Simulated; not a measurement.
# Ba2YbReO6, PBE +U: a self-consistent calculation at fixed positions

Program: an electronic-structure code (development build), plane waves with its own PAW datasets. The cell is strained, with displaced atoms. It was generated, and needn't be a real material.

## Input

Lengths are in Å, energies in eV and positions fractional. Keys for the starting density, mixing and convergence are left out.

```yaml
crystal:
  lattice:
    - [0.015896, 4.217631, 4.205005]
    - [4.146524, 0.020682, 4.200218]
    - [4.158412, 4.224733, 0.008794]
  atoms:
    - { symbol: Ba, position: [0.240555, 0.272768, 0.253274] }
    - { symbol: Ba, position: [0.729847, 0.759779, 0.760507] }
    - { symbol: Yb, position: [0.511667, 0.494201, 0.504484], spin: 1.0 }
    - { symbol: Re, position: [0.00197, 0.008574, 0.008344], spin: -2.0 }
    - { symbol: O, position: [0.765803, 0.252416, 0.254295] }
    - { symbol: O, position: [0.220451, 0.774881, 0.26281] }
    - { symbol: O, position: [0.242807, 0.773806, 0.742131] }
    - { symbol: O, position: [0.745999, 0.23614, 0.749698] }
    - { symbol: O, position: [0.253567, 0.253311, 0.731688] }
    - { symbol: O, position: [0.722324, 0.761558, 0.280066] }
kpoints:
  mp_grid: { grid: [4, 4, 4], shift: [0.5, 0.0, 0.5] }
magnetization:
  spin_polarized: true
scf:
  occupations: { method: gaussian, width: 0.0222 }
hamiltonian:
  pseudopotentials: { kind: paw }
  xc: pbe
  hubbard:
    projectors: all-electron-ortho-atomic
    sites:
      - { species: Re, l: d, u_eff: 3.89 }
      - { species: Yb, l: f, u_eff: 5.0 }
      - { species: O, l: p, u_eff: 0.0 }
    v: [{ species: [Re, O], l: [d, p], v: 0.3, r_cut: 2.394 }]
basis:
  ecutwfc: 420
```

## Result

- Free energy: -39971.5003 eV per cell, -3997.1500 eV per atom (its zero depends on the PAW datasets)
- Energy extrapolated to zero smearing: -39971.5003 eV per cell
- Valence electrons: 95
- k-points at the start of the run: 32
- Spin: collinear
- Total spin moment of the cell: about -1.0 μB

Electrons near each atom are the smooth valence density's integral over a sphere (radii in Å: Ba 1.40, Yb 1.40, Re 1.40, O 0.95). The spheres may overlap, only waves up to 11 Å⁻¹ are summed, and the values aren't ionic charges. The spin moments are the program's own, from other spheres that don't overlap.

| Atom | Electrons | Spin moment, μB |
|---|---|---|
| Ba 1 | 7.37 | 0.00 |
| Ba 2 | 7.37 | 0.00 |
| Yb 3 | 22.75 | 0.95 |
| Re 4 | 13.57 | -1.02 |
| O 5 | 5.73 | -0.02 |
| O 6 | 5.68 | -0.04 |
| O 7 | 5.67 | -0.01 |
| O 8 | 5.70 | 0.00 |
| O 9 | 5.69 | -0.03 |
| O 10 | 5.69 | -0.01 |

Long-wave Fourier components of the smooth valence density, as the integral over the cell of the density times exp(-iG·r), in electrons:

| h k l | d, Å | Re | Im |
|---|---|---|---|
| 1 1 1 | 4.849 | -8.67 | 0.02 |
| 0 0 1 | 4.835 | -11.0 | 0.07 |
| 1 0 0 | 4.824 | -8.55 | 1.31 |
| 0 1 0 | 4.817 | -6.92 | -1.40 |
| 1 0 1 | 4.211 | 29.1 | -3.64 |
| 1 1 0 | 4.198 | 29.1 | -2.02 |
| 0 1 1 | 4.144 | 28.9 | -0.24 |
| 2 1 1 | 2.978 | 21.6 | -6.00 |
| 0 1 -1 | 2.968 | 21.8 | -0.14 |
| 1 1 2 | 2.964 | 21.5 | -3.06 |
| 1 2 1 | 2.951 | 21.4 | -0.74 |
| 1 0 -1 | 2.948 | 21.8 | 1.13 |
| 1 -1 0 | 2.944 | 21.6 | -0.81 |
| 2 1 2 | 2.542 | -7.99 | 1.35 |

This state isn't known to be the ground state.
